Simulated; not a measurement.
# Si4Sn4Co2, PBE: a self-consistent calculation at fixed positions

Program: an electronic-structure code (development build), plane waves with its own PAW datasets. The cell is a known structure type with other elements put in, then strained and with its atoms displaced. It was generated, and needn't be a real material.

## Input

Lengths are in Å, energies in eV and positions fractional. Keys for the starting density, mixing and convergence are left out.

```yaml
crystal:
  lattice:
    - [-0.013348, 4.080536, 0.056558]
    - [5.009266, -2.057203, 0.002423]
    - [-0.417584, 1.921834, -8.454946]
  atoms:
    - { symbol: Si, position: [0.355474, 0.272638, 0.572504] }
    - { symbol: Si, position: [0.60611, 0.754284, 0.463888] }
    - { symbol: Sn, position: [0.202682, 0.232175, 0.870774] }
    - { symbol: Sn, position: [0.796496, 0.697552, 0.097039] }
    - { symbol: Sn, position: [0.066515, 0.681749, 0.676699] }
    - { symbol: Sn, position: [0.9684, 0.276602, 0.335592] }
    - { symbol: Co, position: [0.248865, 0.950856, 0.379035] }
    - { symbol: Co, position: [0.815612, 0.052866, 0.612812] }
    - { symbol: Si, position: [0.605473, 0.848281, 0.86636] }
    - { symbol: Si, position: [0.459887, 0.102794, 0.144113] }
kpoints:
  mp_grid: { grid: [5, 4, 2], shift: [0.5, 0.5, 0.5] }
magnetization:
  spin_polarized: false
scf:
  occupations: { method: fermi_dirac }
  lower_state_search: "off"
hamiltonian:
  pseudopotentials: { kind: paw }
  xc: pbe
basis:
  ecutwfc: 420
```

## Result

- Free energy: -36888.2308 eV per cell, -3688.8231 eV per atom (its zero depends on the PAW datasets)
- Energy extrapolated to zero smearing: -36888.1539 eV per cell
- Valence electrons: 106
- k-points at the start of the run: 20
- Spin: not polarised

Electrons near each atom are the smooth valence density's integral over a sphere (radii in Å: Si 1.40, Sn 1.40, Co 1.39). The spheres may overlap, only waves up to 11 Å⁻¹ are summed, and the values aren't ionic charges.

| Atom | Electrons |
|---|---|
| Si 1 | 3.99 |
| Si 2 | 4.05 |
| Sn 3 | 12.36 |
| Sn 4 | 12.20 |
| Sn 5 | 12.43 |
| Sn 6 | 12.39 |
| Co 7 | 17.26 |
| Co 8 | 17.53 |
| Si 9 | 3.52 |
| Si 10 | 3.46 |

Long-wave Fourier components of the smooth valence density, as its integral over the cell times exp(-iG·r), in electrons:

| h k l | d, Å | Re | Im |
|---|---|---|---|
| 0 0 1 | 8.478 | -19.1 | 2.41 |
| 0 1 0 | 4.995 | 23.1 | -1.18 |
| 0 1 -1 | 4.410 | -18.7 | 3.42 |
| 0 0 2 | 4.239 | -2.68 | 0.95 |
| 0 1 1 | 4.204 | -16.4 | 1.77 |
| 1 0 0 | 3.713 | 23.8 | -2.83 |
| 1 -1 0 | 3.700 | 5.19 | 0.32 |
| 1 -1 1 | 3.692 | 5.85 | -2.40 |
| 1 0 1 | 3.641 | -9.69 | 6.86 |
| 0 1 -2 | 3.323 | -14.6 | -2.77 |
| 1 0 -1 | 3.203 | -6.01 | -1.05 |
| 1 -1 -1 | 3.154 | 25.9 | -9.01 |
| 0 1 2 | 3.148 | 22.1 | 7.71 |
| 1 -1 2 | 3.139 | 13.2 | -0.52 |

This state isn't known to be the ground state.
